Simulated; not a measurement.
# Si4Ru4Ho4, PBE: a self-consistent calculation at fixed positions

Program: an electronic-structure code (development build), plane waves with its own PAW datasets. The cell is a known structure type with other elements put in, then strained and with its atoms displaced. It was generated, and needn't be a real material.

## Input

Lengths are in Å, energies in eV and positions fractional. Keys for the starting density, mixing and convergence are left out.

```yaml
crystal:
  lattice:
    - [6.9465, 0.02768, 0.030897]
    - [0.017069, 4.246475, -0.025824]
    - [0.033968, -0.046041, 7.636773]
  atoms:
    - { symbol: Si, position: [0.308109, 0.17615, 0.35544] }
    - { symbol: Si, position: [0.196903, 0.738385, 0.895257] }
    - { symbol: Si, position: [0.744545, 0.265181, 0.098976] }
    - { symbol: Si, position: [0.742481, 0.814832, 0.584732] }
    - { symbol: Ru, position: [0.152827, 0.263318, 0.034415] }
    - { symbol: Ru, position: [0.343285, 0.794293, 0.581143] }
    - { symbol: Ru, position: [0.685055, 0.283268, 0.450551] }
    - { symbol: Ru, position: [0.864442, 0.750252, 0.91547] }
    - { symbol: Ho, position: [0.004931, 0.240227, 0.678976] }
    - { symbol: Ho, position: [0.544869, 0.712152, 0.178693] }
    - { symbol: Ho, position: [0.482908, 0.250585, 0.800506] }
    - { symbol: Ho, position: [0.00708, 0.673616, 0.32361] }
kpoints:
  mp_grid: { grid: [3, 4, 3], shift: [0.0, 0.0, 0.0] }
magnetization:
  spin_polarized: false
scf:
  occupations: { method: fermi_dirac }
  lower_state_search: "off"
hamiltonian:
  pseudopotentials: { kind: paw }
  xc: pbe
basis:
  ecutwfc: 420
```

## Result

- Free energy: -71330.8296 eV per cell, -5944.2358 eV per atom (its zero depends on the PAW datasets)
- Energy extrapolated to zero smearing: -71329.5025 eV per cell
- Valence electrons: 164
- k-points at the start of the run: 19
- Spin: not polarised

Electrons near each atom are the smooth valence density's integral over a sphere (radii in Å: Si 1.40, Ru 1.40, Ho 1.40). The spheres may overlap, only waves up to 11 Å⁻¹ are summed, and the values aren't ionic charges.

| Atom | Electrons |
|---|---|
| Si 1 | 3.34 |
| Si 2 | 3.86 |
| Si 3 | 3.50 |
| Si 4 | 3.70 |
| Ru 5 | 15.21 |
| Ru 6 | 15.12 |
| Ru 7 | 15.28 |
| Ru 8 | 15.18 |
| Ho 9 | 19.14 |
| Ho 10 | 19.17 |
| Ho 11 | 19.08 |
| Ho 12 | 19.04 |

Long-wave Fourier components of the smooth valence density, as its integral over the cell times exp(-iG·r), in electrons:

| h k l | d, Å | Re | Im |
|---|---|---|---|
| 0 0 1 | 7.636 | -1.92 | 7.25 |
| 1 0 0 | 6.946 | 4.57 | 2.47 |
| 1 0 1 | 5.161 | 7.14 | -1.60 |
| 1 0 -1 | 5.115 | -8.02 | -3.33 |
| 0 1 0 | 4.246 | -9.23 | -2.45 |
| 0 0 2 | 3.818 | -8.33 | -0.33 |
| 0 1 -1 | 3.730 | -34.9 | -11.3 |
| 0 1 1 | 3.692 | 31.5 | 14.2 |
| 1 1 0 | 3.636 | -8.06 | -5.04 |
| 1 -1 0 | 3.610 | -0.42 | -4.47 |
| 2 0 0 | 3.473 | 34.3 | -4.50 |
| 1 0 2 | 3.359 | -9.13 | 8.75 |
| 1 0 -2 | 3.333 | 19.4 | -9.04 |
| 1 1 -1 | 3.290 | -22.8 | 1.03 |

This state isn't known to be the ground state.
